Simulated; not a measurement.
# Na6P2S8, r2SCAN: a self-consistent calculation at fixed positions

Program: an electronic-structure code (development build), plane waves with its own PAW datasets. The cell is strained, with displaced atoms. It was generated, and needn't be a real material.

## Input

Lengths are in Å, energies in eV and positions fractional. Keys for the starting density, mixing and convergence are left out.

```yaml
crystal:
  lattice:
    - [7.215658, -0.032175, 0.224122]
    - [-0.032175, 7.170083, -0.021233]
    - [0.228132, -0.021613, 7.209319]
  atoms:
    - { symbol: Na, position: [0.009019, 0.490563, 0.426254] }
    - { symbol: Na, position: [0.507047, 0.99025, 0.604918] }
    - { symbol: Na, position: [0.477063, 0.008018, 0.052901] }
    - { symbol: Na, position: [0.994233, 0.521561, 0.943069] }
    - { symbol: Na, position: [0.978337, 0.994733, 0.028918] }
    - { symbol: Na, position: [0.497178, 0.477579, 0.500499] }
    - { symbol: P, position: [0.977627, 0.027673, 0.493549] }
    - { symbol: P, position: [0.443386, 0.509747, 0.98995] }
    - { symbol: S, position: [0.337285, 0.329807, 0.159381] }
    - { symbol: S, position: [0.300757, 0.668371, 0.814203] }
    - { symbol: S, position: [0.68166, 0.671976, 0.144606] }
    - { symbol: S, position: [0.650007, 0.31808, 0.81378] }
    - { symbol: S, position: [0.812491, 0.176222, 0.340954] }
    - { symbol: S, position: [0.825589, 0.806267, 0.648478] }
    - { symbol: S, position: [0.188287, 0.861999, 0.347292] }
    - { symbol: S, position: [0.146554, 0.178385, 0.676347] }
kpoints:
  mp_grid: { grid: [3, 3, 3], shift: [0.0, 0.5, 0.5] }
magnetization:
  spin_polarized: false
scf:
  occupations: { method: gaussian, width: 0.0166 }
  lower_state_search: "off"
hamiltonian:
  pseudopotentials: { kind: paw }
  xc: r2scan
basis:
  ecutwfc: 500
```

## Result

- Free energy: -17710.8085 eV per cell, -1106.9255 eV per atom (its zero depends on the PAW datasets)
- Energy extrapolated to zero smearing: -17710.8085 eV per cell
- Valence electrons: 112
- k-points at the start of the run: 14
- Spin: not polarised

Electrons near each atom are the smooth valence density's integral over a sphere (radii in Å: Na 1.40, P 1.39, S 1.32). The spheres may overlap, only waves up to 11 Å⁻¹ are summed, and the values aren't ionic charges.

| Atom | Electrons |
|---|---|
| Na 1 | 8.20 |
| Na 2 | 8.23 |
| Na 3 | 8.23 |
| Na 4 | 8.26 |
| Na 5 | 8.17 |
| Na 6 | 8.18 |
| P 7 | 5.21 |
| P 8 | 5.18 |
| S 9 | 5.62 |
| S 10 | 5.45 |
| S 11 | 5.20 |
| S 12 | 5.25 |
| S 13 | 5.51 |
| S 14 | 5.33 |
| S 15 | 5.35 |
| S 16 | 5.36 |

Long-wave Fourier components of the smooth valence density, as its integral over the cell times exp(-iG·r), in electrons:

| h k l | d, Å | Re | Im |
|---|---|---|---|
| 1 0 0 | 7.205 | 0.12 | -0.64 |
| 0 0 1 | 7.199 | 0.30 | 1.59 |
| 0 1 0 | 7.170 | 0.20 | -1.23 |
| 1 0 1 | 5.260 | -0.55 | -5.29 |
| 1 -1 0 | 5.104 | -1.33 | -0.40 |
| 0 1 -1 | 5.094 | 2.09 | 2.65 |
| 0 1 1 | 5.066 | -0.23 | 2.33 |
| 1 1 0 | 5.060 | -1.67 | 3.53 |
| 1 0 -1 | 4.940 | -0.12 | 2.29 |
| 1 -1 1 | 4.262 | -0.90 | -5.22 |
| 1 1 1 | 4.220 | -4.38 | -0.08 |
| 1 -1 -1 | 4.072 | 0.09 | 0.94 |
| 1 1 -1 | 4.064 | -1.60 | 4.14 |
| 2 0 0 | 3.602 | 30.3 | 3.89 |

This state isn't known to be the ground state.
